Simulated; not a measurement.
# Gd2Pd6B2, PBE: a self-consistent calculation at fixed positions

Program: an electronic-structure code (development build), plane waves with its own PAW datasets. The cell is disordered. It was generated, and needn't be a real material.

## Input

Lengths are in Å, energies in eV and positions fractional. Keys for the starting density, mixing and convergence are left out.

```yaml
crystal:
  lattice:
    - [4.792405, -0.444125, -0.731548]
    - [0.378901, 5.337545, -0.182811]
    - [-0.242433, 0.400136, 5.868961]
  atoms:
    - { symbol: Gd, position: [0.165887, 0.872589, 0.078089] }
    - { symbol: Gd, position: [0.028839, 0.379253, 0.818647] }
    - { symbol: Pd, position: [0.324097, 0.722302, 0.53817] }
    - { symbol: Pd, position: [0.508532, 0.197639, 0.476913] }
    - { symbol: Pd, position: [0.819157, 0.857393, 0.640885] }
    - { symbol: Pd, position: [0.996955, 0.188364, 0.384439] }
    - { symbol: Pd, position: [0.63445, 0.666681, 0.964191] }
    - { symbol: Pd, position: [0.588353, 0.223427, 0.07159] }
    - { symbol: B, position: [0.658832, 0.868403, 0.27845] }
    - { symbol: B, position: [0.790658, 0.549074, 0.318617] }
kpoints:
  mp_grid: { grid: [4, 4, 3], shift: [0.5, 0.5, 0.5] }
magnetization:
  spin_polarized: false
scf:
  occupations: { method: fermi_dirac }
  lower_state_search: "off"
hamiltonian:
  pseudopotentials: { kind: paw }
  xc: pbe
basis:
  ecutwfc: 420
```

## Result

- Free energy: -60798.9292 eV per cell, -6079.8929 eV per atom (its zero depends on the PAW datasets)
- Energy extrapolated to zero smearing: -60798.1164 eV per cell
- Valence electrons: 150
- k-points at the start of the run: 24
- Spin: not polarised

Electrons near each atom are the smooth valence density's integral over a sphere (radii in Å: Gd 1.40, Pd 1.40, B 1.15). The spheres may overlap, only waves up to 11 Å⁻¹ are summed, and the values aren't ionic charges.

| Atom | Electrons |
|---|---|
| Gd 1 | 16.22 |
| Gd 2 | 16.06 |
| Pd 3 | 17.40 |
| Pd 4 | 17.63 |
| Pd 5 | 17.85 |
| Pd 6 | 17.80 |
| Pd 7 | 17.83 |
| Pd 8 | 17.71 |
| B 9 | 3.09 |
| B 10 | 2.76 |

Long-wave Fourier components of the smooth valence density, as its integral over the cell times exp(-iG·r), in electrons:

| h k l | d, Å | Re | Im |
|---|---|---|---|
| 0 0 1 | 5.771 | -5.03 | 1.95 |
| 0 1 0 | 5.351 | 11.7 | -0.65 |
| 1 0 0 | 4.773 | -2.80 | 9.56 |
| 1 0 -1 | 4.093 | 2.66 | 0.12 |
| 0 1 1 | 3.980 | -28.1 | -7.04 |
| 0 1 -1 | 3.870 | 4.77 | 18.4 |
| 1 -1 0 | 3.580 | -3.67 | 1.82 |
| 1 1 0 | 3.544 | 8.14 | -2.29 |
| 1 0 1 | 3.368 | -8.09 | 14.7 |
| 1 -1 -1 | 3.297 | 18.2 | -23.7 |
| 1 1 -1 | 3.207 | 0.88 | 6.10 |
| 0 0 2 | 2.885 | 34.0 | -5.15 |
| 1 1 1 | 2.862 | -3.91 | -28.1 |
| 1 -1 1 | 2.839 | -12.1 | -10.6 |

This state isn't known to be the ground state.
